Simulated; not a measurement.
# Pt5Sr, r2SCAN: a self-consistent calculation at fixed positions

Program: an electronic-structure code (development build), plane waves with its own PAW datasets. The cell matches entry 1523823 of the Crystallography Open Database, at 1.042 times its volume per atom.

## Input

Lengths are in Å, energies in eV and positions fractional. Keys for the starting density, mixing and convergence are left out.

```yaml
crystal:
  lattice:
    - [5.470954, 0.0, 0.0]
    - [-2.735477, 4.737986, 0.0]
    - [0.0, 0.0, 4.423799]
  atoms:
    - { symbol: Pt, position: [0.5, 0.0, 0.5] }
    - { symbol: Pt, position: [0.5, 0.5, 0.5] }
    - { symbol: Pt, position: [0.0, 0.5, 0.5] }
    - { symbol: Pt, position: [0.3333, 0.6667, 0.0] }
    - { symbol: Pt, position: [0.6666, 0.3333, 0.0] }
    - { symbol: Sr, position: [0.0, 0.0, 0.0] }
kpoints:
  mp_grid: { grid: [4, 4, 4], shift: [0.0, 0.0, 0.5] }
magnetization:
  spin_polarized: false
scf:
  occupations: { method: fermi_dirac }
  lower_state_search: "off"
hamiltonian:
  pseudopotentials: { kind: paw }
  xc: r2scan
basis:
  ecutwfc: 500
```

## Result

- Free energy: -66242.7240 eV per cell, -11040.4540 eV per atom (its zero depends on the PAW datasets)
- Energy extrapolated to zero smearing: -66242.6733 eV per cell
- Valence electrons: 100
- k-points at the start of the run: 14
- Spin: not polarised

Electrons near each atom are the smooth valence density's integral over a sphere (radii in Å: Pt 1.40, Sr 1.40). The spheres may overlap, only waves up to 11 Å⁻¹ are summed, and the values aren't ionic charges.

| Atom | Electrons |
|---|---|
| Pt 1 | 17.05 |
| Pt 2 | 17.05 |
| Pt 3 | 17.05 |
| Pt 4 | 17.04 |
| Pt 5 | 17.04 |
| Sr 6 | 8.05 |

Long-wave Fourier components of the smooth valence density, as its integral over the cell times exp(-iG·r), in electrons:

| h k l | d, Å | Re | Im |
|---|---|---|---|
| 0 1 0 | 4.738 | -22.1 | 0.00 |
| 1 0 0 | 4.738 | -22.1 | 0.00 |
| 1 -1 0 | 4.738 | -22.1 | 0.00 |
| 0 0 1 | 4.424 | -7.36 | 0.00 |
| 0 1 1 | 3.233 | 4.98 | 0.00 |
| 0 1 -1 | 3.233 | 4.98 | 0.00 |
| 1 0 1 | 3.233 | 4.97 | 0.00 |
| 1 0 -1 | 3.233 | 4.97 | 0.00 |
| 1 -1 1 | 3.233 | 4.97 | 0.00 |
| 1 -1 -1 | 3.233 | 4.97 | 0.00 |
| 1 1 0 | 2.736 | 13.8 | 0.01 |
| 1 -2 0 | 2.736 | 13.8 | 0.01 |
| 2 -1 0 | 2.736 | 13.8 | 0.01 |
| 0 2 0 | 2.369 | 19.8 | 0.00 |

This state isn't known to be the ground state.
